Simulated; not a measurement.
# NaSe, PBE: a self-consistent calculation at fixed positions

Program: an electronic-structure code (development build), plane waves with its own PAW datasets. The cell is a known structure type with other elements put in, at an estimated volume. It was generated, and needn't be a real material.

## Input

Lengths are in Å, energies in eV and positions fractional. Keys for the starting density, mixing and convergence are left out.

```yaml
crystal:
  lattice:
    - [0.0, 2.652261, 2.652261]
    - [2.652261, 0.0, 2.652261]
    - [2.652261, 2.652261, 0.0]
  atoms:
    - { symbol: Na, position: [0.0, 0.0, 0.0] }
    - { symbol: Se, position: [0.5, 0.5, 0.5] }
kpoints:
  mp_grid: { grid: [6, 6, 6], shift: [0.0, 0.0, 0.0] }
magnetization:
  spin_polarized: false
scf:
  occupations: { method: fermi_dirac }
  lower_state_search: "off"
hamiltonian:
  pseudopotentials: { kind: paw }
  xc: pbe
basis:
  ecutwfc: 420
```

## Result

- Free energy: -6955.7879 eV per cell, -3477.8939 eV per atom (its zero depends on the PAW datasets)
- Energy extrapolated to zero smearing: -6955.7524 eV per cell
- Valence electrons: 25
- k-points at the start of the run: 16
- Spin: not polarised

Electrons near each atom are the smooth valence density's integral over a sphere (radii in Å: Na 1.40, Se 1.40). The spheres may overlap, only waves up to 11 Å⁻¹ are summed, and the values aren't ionic charges.

| Atom | Electrons |
|---|---|
| Na 1 | 8.67 |
| Se 2 | 14.99 |

Long-wave Fourier components of the smooth valence density, as its integral over the cell times exp(-iG·r), in electrons:

| h k l | d, Å | Re | Im |
|---|---|---|---|
| 0 0 1 | 3.063 | -4.31 | 0.00 |
| 0 1 0 | 3.063 | -4.31 | 0.00 |
| 1 0 0 | 3.063 | -4.31 | 0.00 |
| 1 1 1 | 3.063 | -4.31 | 0.00 |
| 0 1 1 | 2.652 | 16.3 | 0.00 |
| 1 0 1 | 2.652 | 16.3 | 0.00 |
| 1 1 0 | 2.652 | 16.3 | 0.00 |
| 0 1 -1 | 1.875 | 12.3 | 0.00 |
| 1 0 -1 | 1.875 | 12.3 | 0.00 |
| 1 1 2 | 1.875 | 12.3 | 0.00 |
| 1 2 1 | 1.875 | 12.3 | 0.00 |
| 1 -1 0 | 1.875 | 12.3 | 0.00 |
| 2 1 1 | 1.875 | 12.3 | 0.00 |
| 0 1 2 | 1.599 | -1.75 | 0.00 |

This state isn't known to be the ground state.
